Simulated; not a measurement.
# TiRb2Cl6, RPBE: a self-consistent calculation at fixed positions

Program: an electronic-structure code (development build), plane waves with its own PAW datasets. The cell is a slab in vacuum. It was generated, and needn't be a real material.

## Input

Lengths are in Å, energies in eV and positions fractional. Keys for the starting density, mixing and convergence are left out.

```yaml
crystal:
  lattice:
    - [7.202635, 0.0, 0.0]
    - [3.622796, 6.258626, 0.0]
    - [0.0, 0.0, 18.098167]
  atoms:
    - { symbol: Ti, position: [0.276702, 0.319899, 0.28719] }
    - { symbol: Rb, position: [0.295809, 0.307242, 0.036212] }
    - { symbol: Rb, position: [0.957615, 0.975159, 0.202401] }
    - { symbol: Cl, position: [0.781825, 0.293867, 0.037318] }
    - { symbol: Cl, position: [0.267108, 0.821819, 0.027338] }
    - { symbol: Cl, position: [0.469388, 0.991426, 0.208346] }
    - { symbol: Cl, position: [0.96657, 0.498759, 0.209915] }
    - { symbol: Cl, position: [0.433279, 0.480995, 0.205361] }
    - { symbol: Cl, position: [0.795018, 0.818241, 0.035327] }
kpoints:
  mp_grid: { grid: [3, 3, 1], shift: [0.5, 0.0, 0.0] }
magnetization:
  spin_polarized: false
scf:
  occupations: { method: methfessel_paxton, width: 0.0519 }
  lower_state_search: "off"
hamiltonian:
  pseudopotentials: { kind: paw }
  xc: rpbe
basis:
  ecutwfc: 420
```

## Result

- Free energy: -15559.7416 eV per cell, -1728.8602 eV per atom (its zero depends on the PAW datasets)
- Energy extrapolated to zero smearing: -15559.7389 eV per cell
- Valence electrons: 72
- k-points at the start of the run: 5
- Spin: not polarised

Electrons near each atom are the smooth valence density's integral over a sphere (radii in Å: Ti 1.40, Rb 1.40, Cl 1.28). The spheres may overlap, only waves up to 11 Å⁻¹ are summed, and the values aren't ionic charges.

| Atom | Electrons |
|---|---|
| Ti 1 | 10.55 |
| Rb 2 | 7.43 |
| Rb 3 | 7.44 |
| Cl 4 | 6.03 |
| Cl 5 | 6.02 |
| Cl 6 | 6.14 |
| Cl 7 | 6.17 |
| Cl 8 | 6.15 |
| Cl 9 | 6.02 |

Long-wave Fourier components of the smooth valence density, as its integral over the cell times exp(-iG·r), in electrons:

| h k l | d, Å | Re | Im |
|---|---|---|---|
| 0 0 1 | 18.098 | 34.4 | -45.8 |
| 0 0 2 | 9.049 | -8.09 | -21.2 |
| 0 1 0 | 6.259 | -2.33 | -9.92 |
| 1 1 0 | 6.252 | -8.10 | 11.2 |
| 1 0 0 | 6.234 | -0.24 | -11.5 |
| 0 0 3 | 6.033 | 8.10 | 9.86 |
| 0 1 1 | 5.915 | -6.37 | 4.23 |
| 0 1 -1 | 5.915 | 11.4 | -2.33 |
| 1 1 1 | 5.910 | 11.9 | 10.2 |
| 1 1 -1 | 5.910 | -6.55 | -6.65 |
| 1 0 1 | 5.894 | -8.93 | 1.57 |
| 1 0 -1 | 5.894 | 11.1 | 0.67 |
| 0 1 2 | 5.147 | 6.97 | 3.57 |
| 0 1 -2 | 5.147 | 1.32 | 9.14 |

This state isn't known to be the ground state.
